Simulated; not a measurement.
# Ni3SbS4, HSE06: a self-consistent calculation at fixed positions

Program: an electronic-structure code (development build), plane waves with its own PAW datasets. The cell is a known structure type with other elements put in, then strained and with its atoms displaced. It was generated, and needn't be a real material.

## Input

Lengths are in Å, energies in eV and positions fractional. Keys for the starting density, mixing and convergence are left out.

```yaml
crystal:
  lattice:
    - [0.235243, 5.278479, 0.13078]
    - [5.312222, 0.235243, 0.122021]
    - [2.651893, 2.626275, -5.009721]
  atoms:
    - { symbol: Ni, position: [0.525493, 0.523841, 0.983084] }
    - { symbol: Ni, position: [0.750882, 0.237202, 0.507001] }
    - { symbol: Ni, position: [0.252504, 0.739443, 0.521611] }
    - { symbol: Sb, position: [0.960142, 0.000333, 0.018467] }
    - { symbol: S, position: [0.373953, 0.374026, 0.748195] }
    - { symbol: S, position: [0.619539, 0.131063, 0.273704] }
    - { symbol: S, position: [0.883011, 0.879922, 0.74718] }
    - { symbol: S, position: [0.094188, 0.618072, 0.285011] }
kpoints:
  mp_grid: { grid: [2, 2, 2], shift: [0, 0, 0] }
magnetization:
  spin_polarized: false
scf:
  occupations: { method: gaussian, width: 0.018 }
hamiltonian:
  pseudopotentials: { kind: paw }
  xc: hse06
basis:
  ecutwfc: 420
```

## Result

The hybrid ran on the mesh above. Its free energy and density were then corrected to a 4×4×4 mesh, by adding the change that a PBE run showed between the two meshes.

- Free energy: -27611.5575 eV per cell, -3451.4447 eV per atom (its zero depends on the PAW datasets)
- Valence electrons: 93
- k-points at the start of the run: 8
- Spin: not polarised

Electrons near each atom are the smooth valence density's integral over a sphere (radii in Å: Ni 1.38, Sb 1.40, S 1.32). The spheres may overlap, only waves up to 11 Å⁻¹ are summed, and the values aren't ionic charges.

| Atom | Electrons |
|---|---|
| Ni 1 | 17.59 |
| Ni 2 | 18.11 |
| Ni 3 | 18.00 |
| Sb 4 | 13.59 |
| S 5 | 5.52 |
| S 6 | 5.74 |
| S 7 | 5.73 |
| S 8 | 5.50 |

Long-wave Fourier components of the smooth valence density, as its integral over the cell times exp(-iG·r), in electrons:

| h k l | d, Å | Re | Im |
|---|---|---|---|
| 0 0 1 | 5.128 | -6.02 | 3.38 |
| 0 1 0 | 4.789 | -4.09 | 2.02 |
| 1 0 0 | 4.771 | -4.02 | 5.78 |
| 0 1 1 | 4.622 | -6.03 | -0.52 |
| 1 0 1 | 4.592 | -2.47 | 2.04 |
| 1 1 1 | 3.904 | -5.04 | -1.19 |
| 1 -1 0 | 3.578 | -5.04 | 3.98 |
| 1 1 0 | 3.212 | 50.0 | 11.3 |
| 1 1 2 | 3.010 | 48.1 | -14.7 |
| 1 -1 -1 | 2.938 | 49.8 | -8.07 |
| 1 -1 1 | 2.930 | 48.9 | 7.64 |
| 0 1 -1 | 2.930 | -3.25 | 4.24 |
| 1 0 -1 | 2.930 | -6.71 | 6.67 |
| 0 1 2 | 2.816 | -2.77 | -3.05 |

This state isn't known to be the ground state.
